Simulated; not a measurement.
# Rb2La6, a composed functional: a self-consistent calculation at fixed positions

Program: an electronic-structure code (development build), plane waves with its own PAW datasets. The cell is a known structure type with other elements put in, at an estimated volume. It was generated, and needn't be a real material.

## Input

Lengths are in Å, energies in eV and positions fractional. Keys for the starting density, mixing and convergence are left out.

```yaml
crystal:
  lattice:
    - [6.8554, 0.0, 0.0]
    - [0.0, 6.8554, 0.0]
    - [0.0, 0.0, 6.8554]
  atoms:
    - { symbol: Rb, position: [0.0, 0.0, 0.0] }
    - { symbol: Rb, position: [0.5, 0.5, 0.5] }
    - { symbol: La, position: [0.25, 0.0, 0.5] }
    - { symbol: La, position: [0.5, 0.75, 0.0] }
    - { symbol: La, position: [0.75, 0.0, 0.5] }
    - { symbol: La, position: [0.5, 0.25, 0.0] }
    - { symbol: La, position: [0.0, 0.5, 0.75] }
    - { symbol: La, position: [0.0, 0.5, 0.25] }
kpoints:
  mp_grid: { grid: [2, 2, 2], shift: [0, 0, 0] }
magnetization:
  spin_polarized: false
scf:
  occupations: { method: fermi_dirac, width: 0.0146 }
hamiltonian:
  pseudopotentials: { kind: paw }
  xc: { exchange: pbesol, correlation: pbesol, exx: { coeff: 0.11 } }
basis:
  ecutwfc: 420
```

## Result

The hybrid ran on the mesh above. Its free energy and density were then corrected to a 3×3×3 mesh, by adding the change that a PBEsol run showed between the two meshes.

- Free energy: -43485.8725 eV per cell, -5435.7341 eV per atom (its zero depends on the PAW datasets)
- Valence electrons: 84
- k-points at the start of the run: 4
- Spin: not polarised

Electrons near each atom are the smooth valence density's integral over a sphere (radii in Å: Rb 1.40, La 1.40). The spheres may overlap, only waves up to 11 Å⁻¹ are summed, and the values aren't ionic charges.

| Atom | Electrons |
|---|---|
| Rb 1 | 7.52 |
| Rb 2 | 7.52 |
| La 3 | 8.20 |
| La 4 | 8.20 |
| La 5 | 8.20 |
| La 6 | 8.20 |
| La 7 | 8.20 |
| La 8 | 8.20 |

Long-wave Fourier components of the smooth valence density, as its integral over the cell times exp(-iG·r), in electrons:

| h k l | d, Å | Re | Im |
|---|---|---|---|
| 0 1 1 | 4.848 | -1.62 | 0.00 |
| 0 1 -1 | 4.848 | -1.62 | 0.00 |
| 1 0 1 | 4.848 | -1.62 | 0.00 |
| 1 0 -1 | 4.848 | -1.62 | 0.00 |
| 1 1 0 | 4.848 | -1.62 | 0.00 |
| 1 -1 0 | 4.848 | -1.62 | 0.00 |
| 0 0 2 | 3.428 | 19.5 | 0.00 |
| 0 2 0 | 3.428 | 19.5 | 0.00 |
| 2 0 0 | 3.428 | 19.5 | 0.00 |
| 0 1 2 | 3.066 | 16.0 | 0.00 |
| 0 1 -2 | 3.066 | 16.0 | 0.00 |
| 0 2 1 | 3.066 | -16.0 | 0.00 |
| 0 2 -1 | 3.066 | -16.0 | 0.00 |
| 1 0 2 | 3.066 | -16.0 | 0.00 |

This state isn't known to be the ground state.
